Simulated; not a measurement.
# Ni2Cs2Br6, r2SCAN: a self-consistent calculation at fixed positions

Program: an electronic-structure code (development build), plane waves with its own PAW datasets. The cell is a known structure type with other elements put in, then strained and with its atoms displaced. It was generated, and needn't be a real material.

## Input

Lengths are in Å, energies in eV and positions fractional. Keys for the starting density, mixing and convergence are left out.

```yaml
crystal:
  lattice:
    - [3.870635, 6.264676, -0.204394]
    - [-3.814784, 6.232431, -0.154801]
    - [-0.04236, -0.177136, 6.225178]
  atoms:
    - { symbol: Ni, position: [0.991964, 0.996892, 0.977345] }
    - { symbol: Ni, position: [0.990319, 0.00064, 0.525079] }
    - { symbol: Cs, position: [0.34678, 0.331713, 0.707713] }
    - { symbol: Cs, position: [0.637427, 0.683211, 0.234154] }
    - { symbol: Br, position: [0.172307, 0.674899, 0.186108] }
    - { symbol: Br, position: [0.319182, 0.827096, 0.754148] }
    - { symbol: Br, position: [0.166853, 0.115809, 0.228283] }
    - { symbol: Br, position: [0.854906, 0.300495, 0.692492] }
    - { symbol: Br, position: [0.675185, 0.154526, 0.206864] }
    - { symbol: Br, position: [0.874653, 0.840187, 0.774897] }
kpoints:
  mp_grid: { grid: [3, 3, 3], shift: [0.0, 0.0, 0.0] }
magnetization:
  spin_polarized: false
scf:
  occupations: { method: fermi_dirac, width: 0.0949 }
  lower_state_search: "off"
hamiltonian:
  pseudopotentials: { kind: paw }
  xc: r2scan
basis:
  ecutwfc: 500
```

## Result

- Free energy: -39828.6015 eV per cell, -3982.8601 eV per atom (its zero depends on the PAW datasets)
- Energy extrapolated to zero smearing: -39828.4481 eV per cell
- Valence electrons: 96
- k-points at the start of the run: 14
- Spin: not polarised

Electrons near each atom are the smooth valence density's integral over a sphere (radii in Å: Ni 1.38, Cs 1.40, Br 1.40). The spheres may overlap, only waves up to 11 Å⁻¹ are summed, and the values aren't ionic charges.

| Atom | Electrons |
|---|---|
| Ni 1 | 17.81 |
| Ni 2 | 17.47 |
| Cs 3 | 6.68 |
| Cs 4 | 6.68 |
| Br 5 | 6.12 |
| Br 6 | 6.14 |
| Br 7 | 6.15 |
| Br 8 | 6.24 |
| Br 9 | 6.10 |
| Br 10 | 6.41 |

Long-wave Fourier components of the smooth valence density, as the integral over the cell of the density times exp(-iG·r), in electrons:

| h k l | d, Å | Re | Im |
|---|---|---|---|
| 1 0 0 | 6.568 | 33.3 | -0.19 |
| 0 1 0 | 6.520 | 36.3 | 1.55 |
| 1 1 0 | 6.241 | 37.8 | 2.50 |
| 0 0 1 | 6.217 | 2.56 | 4.92 |
| 1 0 -1 | 4.611 | -1.08 | -7.54 |
| 0 1 -1 | 4.543 | -0.45 | 1.01 |
| 1 1 -1 | 4.536 | 4.56 | -2.77 |
| 0 1 1 | 4.458 | 4.02 | 8.09 |
| 1 0 1 | 4.425 | 2.03 | 6.17 |
| 1 1 1 | 4.284 | -2.63 | 7.71 |
| 1 -1 0 | 3.842 | 29.9 | 1.84 |
| 2 1 0 | 3.671 | 30.2 | 3.35 |
| 1 2 0 | 3.646 | 30.8 | 1.22 |
| 1 -1 -1 | 3.288 | -1.04 | -5.18 |

This state isn't known to be the ground state. Spin polarisation was switched off, and a magnetic state may lie much lower.
